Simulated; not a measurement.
# Ir3B4Ce2, r2SCAN: a self-consistent calculation at fixed positions

Program: an electronic-structure code (development build), plane waves with its own PAW datasets. The cell is a crystal's, with a point defect. It was generated, and needn't be a real material.

## Input

Lengths are in Å, energies in eV and positions fractional. Keys for the starting density, mixing and convergence are left out.

```yaml
crystal:
  lattice:
    - [0.0695, 4.778461, 3.071792]
    - [-0.098303, -4.668336, 2.900192]
    - [5.437768, 0.040164, -3.011462]
  atoms:
    - { symbol: Ir, position: [0.022721, 0.751647, 0.524429] }
    - { symbol: Ir, position: [0.222341, 0.497087, 0.986222] }
    - { symbol: Ir, position: [0.946832, 0.191668, 0.500768] }
    - { symbol: B, position: [0.689628, 0.778949, 0.204354] }
    - { symbol: B, position: [0.062464, 0.428396, 0.248348] }
    - { symbol: B, position: [0.312668, 0.193461, 0.754728] }
    - { symbol: B, position: [0.966963, 0.512724, 0.749036] }
    - { symbol: Ce, position: [0.322455, 0.06591, 0.216046] }
    - { symbol: Ce, position: [0.643434, 0.862403, 0.734886] }
kpoints:
  mp_grid: { grid: [4, 4, 4], shift: [0.5, 0.0, 0.0] }
magnetization:
  spin_polarized: false
scf:
  occupations: { method: fermi_dirac }
  lower_state_search: standard
hamiltonian:
  pseudopotentials: { kind: paw }
  xc: r2scan
basis:
  ecutwfc: 500
```

## Result

- Free energy: -49653.6218 eV per cell, -5517.0691 eV per atom (its zero depends on the PAW datasets)
- Energy extrapolated to zero smearing: -49653.4207 eV per cell
- Valence electrons: 87
- k-points at the start of the run: 32
- Spin: not polarised

Electrons near each atom are the smooth valence density's integral over a sphere (radii in Å: Ir 1.40, B 1.15, Ce 1.40). The spheres may overlap, only waves up to 11 Å⁻¹ are summed, and the values aren't ionic charges.

| Atom | Electrons |
|---|---|
| Ir 1 | 16.28 |
| Ir 2 | 16.62 |
| Ir 3 | 16.53 |
| B 4 | 2.73 |
| B 5 | 2.71 |
| B 6 | 2.82 |
| B 7 | 3.56 |
| Ce 8 | 9.28 |
| Ce 9 | 9.28 |

Long-wave Fourier components of the smooth valence density, as its integral over the cell times exp(-iG·r), in electrons:

| h k l | d, Å | Re | Im |
|---|---|---|---|
| 0 0 1 | 5.421 | -12.4 | 3.74 |
| 1 -1 0 | 4.719 | -2.44 | 14.0 |
| 1 0 0 | 4.656 | 22.8 | -12.0 |
| 1 0 -1 | 4.619 | -15.3 | -18.2 |
| 0 1 -1 | 4.560 | -9.48 | 1.19 |
| 0 1 0 | 4.466 | 0.41 | 2.74 |
| 1 -1 1 | 3.623 | -7.38 | 10.0 |
| 1 -1 -1 | 3.498 | 6.26 | 9.17 |
| 1 1 -1 | 2.984 | -4.95 | 7.85 |
| 1 0 1 | 2.969 | -22.2 | -11.5 |
| 0 1 -2 | 2.960 | -14.4 | 2.96 |
| 1 0 -2 | 2.940 | 21.9 | -5.71 |
| 0 1 1 | 2.884 | -17.2 | -2.76 |
| 2 -1 0 | 2.753 | -6.84 | 3.69 |

This state isn't known to be the ground state.
